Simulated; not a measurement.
# VBrSi3, a composed functional: a self-consistent calculation at fixed positions

Program: an electronic-structure code (development build), plane waves with its own PAW datasets. The cell is a known structure type with other elements put in, at an estimated volume. It was generated, and needn't be a real material.

## Input

Lengths are in Å, energies in eV and positions fractional. Keys for the starting density, mixing and convergence are left out.

```yaml
crystal:
  lattice:
    - [4.285205, 0.0, 0.0]
    - [0.0, 4.285205, 0.0]
    - [0.0, 0.0, 4.285205]
  atoms:
    - { symbol: V, position: [0.5, 0.5, 0.5] }
    - { symbol: Br, position: [0.0, 0.0, 0.0] }
    - { symbol: Si, position: [0.5, 0.5, 0.0] }
    - { symbol: Si, position: [0.0, 0.5, 0.5] }
    - { symbol: Si, position: [0.5, 0.0, 0.5] }
kpoints:
  mp_grid: { grid: [4, 4, 4], shift: [0.0, 0.0, 0.0] }
magnetization:
  spin_polarized: false
scf:
  occupations: { method: gaussian, width: 0.0179 }
  lower_state_search: "off"
hamiltonian:
  pseudopotentials: { kind: paw }
  xc: { exchange: r2scan, correlation: pbesol }
basis:
  ecutwfc: 500
```

## Result

- Free energy: -7637.9395 eV per cell, -1527.5879 eV per atom (its zero depends on the PAW datasets)
- Energy extrapolated to zero smearing: -7637.9386 eV per cell
- Valence electrons: 32
- k-points at the start of the run: 10
- Spin: not polarised

Electrons near each atom are the smooth valence density's integral over a sphere (radii in Å: V 1.40, Br 1.40, Si 1.40). The spheres may overlap, only waves up to 11 Å⁻¹ are summed, and the values aren't ionic charges.

| Atom | Electrons |
|---|---|
| V 1 | 13.90 |
| Br 2 | 6.24 |
| Si 3 | 3.62 |
| Si 4 | 3.62 |
| Si 5 | 3.62 |

Long-wave Fourier components of the smooth valence density, as its integral over the cell times exp(-iG·r), in electrons:

| h k l | d, Å | Re | Im |
|---|---|---|---|
| 0 0 1 | 4.285 | -8.06 | 0.00 |
| 0 1 0 | 4.285 | -8.06 | 0.00 |
| 1 0 0 | 4.285 | -8.06 | 0.00 |
| 0 1 1 | 3.030 | 10.6 | 0.00 |
| 0 1 -1 | 3.030 | 10.6 | 0.00 |
| 1 0 1 | 3.030 | 10.6 | 0.00 |
| 1 0 -1 | 3.030 | 10.6 | 0.00 |
| 1 1 0 | 3.030 | 10.6 | 0.00 |
| 1 -1 0 | 3.030 | 10.6 | 0.00 |
| 1 1 1 | 2.474 | -3.81 | 0.00 |
| 1 1 -1 | 2.474 | -3.81 | 0.00 |
| 1 -1 1 | 2.474 | -3.81 | 0.00 |
| 1 -1 -1 | 2.474 | -3.81 | 0.00 |
| 0 0 2 | 2.143 | 7.62 | 0.00 |

This state isn't known to be the ground state.
